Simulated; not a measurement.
# Co2O4, PBE +U: a self-consistent calculation at fixed positions

Program: an electronic-structure code (development build), plane waves with its own PAW datasets. The cell is a known structure type with other elements put in, at an estimated volume. It was generated, and needn't be a real material.

## Input

Lengths are in Å, energies in eV and positions fractional. Keys for the starting density, mixing and convergence are left out.

```yaml
crystal:
  lattice:
    - [4.43923303, 0.0, 0.0]
    - [0.0, 4.43923303, 0.0]
    - [0.0, 0.0, 2.91813728]
  atoms:
    - { symbol: Co, position: [0.0, 0.0, 0.0], spin: 5.0 }
    - { symbol: Co, position: [0.5, 0.5, 0.5], spin: 5.0 }
    - { symbol: O, position: [0.304, 0.304, 0.0] }
    - { symbol: O, position: [0.696, 0.696, 0.0] }
    - { symbol: O, position: [0.804, 0.196, 0.5] }
    - { symbol: O, position: [0.196, 0.804, 0.5] }
kpoints:
  mp_grid: { grid: [4, 4, 6], shift: [0.0, 0.0, 0.5] }
magnetization:
  spin_polarized: true
scf:
  occupations: { method: gaussian, width: 0.086 }
hamiltonian:
  pseudopotentials: { kind: paw }
  xc: pbe
  hubbard:
    projectors: all-electron-ortho-atomic
    sites: [{ species: Co, l: d, u_eff: 1.81 }]
basis:
  ecutwfc: 420
```

## Result

- Free energy: -12514.8176 eV per cell, -2085.8029 eV per atom (its zero depends on the PAW datasets)
- Energy extrapolated to zero smearing: -12514.8140 eV per cell
- Valence electrons: 58
- k-points at the start of the run: 18
- Spin: collinear
- Total spin moment of the cell: about 2.2 μB

Electrons near each atom are the smooth valence density's integral over a sphere (radii in Å: Co 1.39, O 0.95). The spheres may overlap, only waves up to 11 Å⁻¹ are summed, and the values aren't ionic charges. The spin moments are the program's own, from other spheres that don't overlap.

| Atom | Electrons | Spin moment, μB |
|---|---|---|
| Co 1 | 17.70 | 0.62 |
| Co 2 | 17.70 | 0.62 |
| O 3 | 5.59 | 0.20 |
| O 4 | 5.59 | 0.20 |
| O 5 | 5.59 | 0.20 |
| O 6 | 5.59 | 0.20 |

Long-wave Fourier components of the smooth valence density, as the integral over the cell of the density times exp(-iG·r), in electrons:

| h k l | d, Å | Re | Im |
|---|---|---|---|
| 1 1 0 | 3.139 | 27.2 | 0.00 |
| 1 -1 0 | 3.139 | 27.2 | 0.00 |
| 0 1 1 | 2.438 | 17.0 | 0.00 |
| 0 1 -1 | 2.438 | 17.0 | 0.00 |
| 1 0 1 | 2.438 | 17.0 | 0.00 |
| 1 0 -1 | 2.438 | 17.0 | 0.00 |
| 0 2 0 | 2.220 | 10.2 | 0.00 |
| 2 0 0 | 2.220 | 10.2 | 0.00 |
| 1 1 1 | 2.137 | -11.5 | 0.00 |
| 1 1 -1 | 2.137 | -11.5 | 0.00 |
| 1 -1 1 | 2.137 | 11.5 | 0.00 |
| 1 -1 -1 | 2.137 | 11.5 | 0.00 |
| 1 2 0 | 1.985 | 7.00 | 0.00 |
| 1 -2 0 | 1.985 | -7.00 | 0.00 |

This state isn't known to be the ground state.
